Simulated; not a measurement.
# CuHg2Ti, a composed functional: a self-consistent calculation at fixed positions

Program: an electronic-structure code (development build), plane waves with its own PAW datasets. The cell is strained, with displaced atoms. It was generated, and needn't be a real material.

## Input

Lengths are in Å, energies in eV and positions fractional. Keys for the starting density, mixing and convergence are left out.

```yaml
crystal:
  lattice:
    - [0.030162, 3.219506, 3.155083]
    - [3.186468, 0.00932, 3.175925]
    - [3.171146, 3.225027, 0.024641]
  atoms:
    - { symbol: Cu, position: [0.466032, 0.551812, 0.496478] }
    - { symbol: Hg, position: [0.76269, 0.760156, 0.688386] }
    - { symbol: Hg, position: [0.959932, 0.006224, 0.998528] }
    - { symbol: Ti, position: [0.28966, 0.299687, 0.197462] }
kpoints:
  mp_grid: { grid: [3, 3, 3], shift: [0, 0, 0] }
magnetization:
  spin_polarized: false
scf:
  occupations: { method: fermi_dirac }
hamiltonian:
  pseudopotentials: { kind: paw }
  xc: { exchange: pbe, correlation: pbe, exx: { coeff: 0.131 } }
basis:
  ecutwfc: 420
```

## Result

The hybrid ran on the mesh above. Its free energy and density were then corrected to a 5×5×5 mesh, by adding the change that a PBE run showed between the two meshes.

- Free energy: -36749.6726 eV per cell, -9187.4181 eV per atom (its zero depends on the PAW datasets)
- Valence electrons: 71
- k-points at the start of the run: 14
- Spin: not polarised

Electrons near each atom are the smooth valence density's integral over a sphere (radii in Å: Cu 1.40, Hg 1.40, Ti 1.40). The spheres may overlap, only waves up to 11 Å⁻¹ are summed, and the values aren't ionic charges.

| Atom | Electrons |
|---|---|
| Cu 1 | 18.69 |
| Hg 2 | 18.94 |
| Hg 3 | 19.04 |
| Ti 4 | 10.94 |

Long-wave Fourier components of the smooth valence density, as its integral over the cell times exp(-iG·r), in electrons:

| h k l | d, Å | Re | Im |
|---|---|---|---|
| 1 1 1 | 3.694 | 3.80 | -1.28 |
| 0 1 0 | 3.680 | -2.24 | 10.9 |
| 0 0 1 | 3.656 | -4.11 | 5.25 |
| 1 0 0 | 3.647 | -2.46 | 6.49 |
| 1 0 1 | 3.218 | 7.18 | 2.33 |
| 0 1 1 | 3.163 | 7.39 | -9.15 |
| 1 1 0 | 3.153 | 8.34 | 7.02 |
| 1 1 2 | 2.261 | 34.4 | 7.25 |
| 2 1 1 | 2.253 | 34.4 | 4.66 |
| 0 1 -1 | 2.251 | 33.5 | -11.9 |
| 1 -1 0 | 2.251 | 34.1 | 9.20 |
| 1 2 1 | 2.249 | 34.1 | -4.56 |
| 1 0 -1 | 2.217 | 33.3 | -2.49 |
| 2 1 2 | 1.939 | -9.05 | 3.45 |

This state isn't known to be the ground state.
